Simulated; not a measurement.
# O4S4La4Cu4, PBE: a self-consistent calculation at fixed positions

Program: an electronic-structure code (development build), plane waves with its own PAW datasets. The cell is strained, with displaced atoms. It was generated, and needn't be a real material.

## Input

Lengths are in Å, energies in eV and positions fractional. Keys for the starting density, mixing and convergence are left out.

```yaml
crystal:
  lattice:
    - [7.71847, 0.193452, -0.069211]
    - [0.096726, 4.203493, 0.013646]
    - [3.785478, 0.12581, 8.476064]
  atoms:
    - { symbol: O, position: [0.117791, 0.741869, 0.998773] }
    - { symbol: O, position: [0.632964, 0.763314, 0.998645] }
    - { symbol: O, position: [0.387486, 0.263308, 0.991569] }
    - { symbol: O, position: [0.865282, 0.257706, 0.012082] }
    - { symbol: S, position: [0.288889, 0.232359, 0.658778] }
    - { symbol: S, position: [0.795069, 0.229748, 0.667391] }
    - { symbol: S, position: [0.201383, 0.742457, 0.336344] }
    - { symbol: S, position: [0.687747, 0.74694, 0.352743] }
    - { symbol: La, position: [0.059196, 0.240404, 0.142919] }
    - { symbol: La, position: [0.550391, 0.25818, 0.149585] }
    - { symbol: La, position: [0.451716, 0.757013, 0.850439] }
    - { symbol: La, position: [0.961691, 0.721187, 0.838427] }
    - { symbol: Cu, position: [0.368603, 0.753035, 0.506476] }
    - { symbol: Cu, position: [0.874673, 0.764699, 0.493837] }
    - { symbol: Cu, position: [0.118702, 0.242059, 0.506907] }
    - { symbol: Cu, position: [0.631503, 0.243988, 0.496217] }
kpoints:
  mp_grid: { grid: [3, 4, 2], shift: [0.5, 0.5, 0.5] }
magnetization:
  spin_polarized: false
scf:
  occupations: { method: fermi_dirac }
  lower_state_search: "off"
hamiltonian:
  pseudopotentials: { kind: paw }
  xc: pbe
basis:
  ecutwfc: 420
```

## Result

- Free energy: -57401.0719 eV per cell, -3587.5670 eV per atom (its zero depends on the PAW datasets)
- Energy extrapolated to zero smearing: -57401.0719 eV per cell
- Valence electrons: 168
- k-points at the start of the run: 12
- Spin: not polarised

Electrons near each atom are the smooth valence density's integral over a sphere (radii in Å: O 0.95, S 1.32, La 1.40, Cu 1.40). The spheres may overlap, only waves up to 11 Å⁻¹ are summed, and the values aren't ionic charges.

| Atom | Electrons |
|---|---|
| O 1 | 5.71 |
| O 2 | 5.69 |
| O 3 | 5.72 |
| O 4 | 5.71 |
| S 5 | 5.45 |
| S 6 | 5.41 |
| S 7 | 5.41 |
| S 8 | 5.45 |
| La 9 | 8.30 |
| La 10 | 8.32 |
| La 11 | 8.27 |
| La 12 | 8.25 |
| Cu 13 | 18.63 |
| Cu 14 | 18.60 |
| Cu 15 | 18.62 |
| Cu 16 | 18.57 |

Long-wave Fourier components of the smooth valence density, as the integral over the cell of the density times exp(-iG·r), in electrons:

| h k l | d, Å | Re | Im |
|---|---|---|---|
| 0 0 1 | 8.509 | -39.3 | 1.28 |
| 1 0 0 | 7.071 | 1.10 | 0.36 |
| 1 0 1 | 6.977 | 0.32 | 0.17 |
| 1 0 -1 | 4.609 | -3.38 | -0.70 |
| 1 0 2 | 4.531 | -2.39 | 0.15 |
| 0 0 2 | 4.255 | 72.1 | -1.00 |
| 0 1 0 | 4.200 | 2.64 | -0.08 |
| 2 0 1 | 3.856 | 1.52 | -0.04 |
| 0 1 1 | 3.777 | -10.1 | -0.57 |
| 0 1 -1 | 3.755 | 1.36 | -1.07 |
| 1 1 0 | 3.678 | 1.75 | 0.98 |
| 1 1 1 | 3.675 | -1.06 | -0.78 |
| 1 -1 0 | 3.547 | -1.55 | 0.90 |
| 2 0 0 | 3.536 | 4.53 | -2.16 |

This state isn't known to be the ground state.
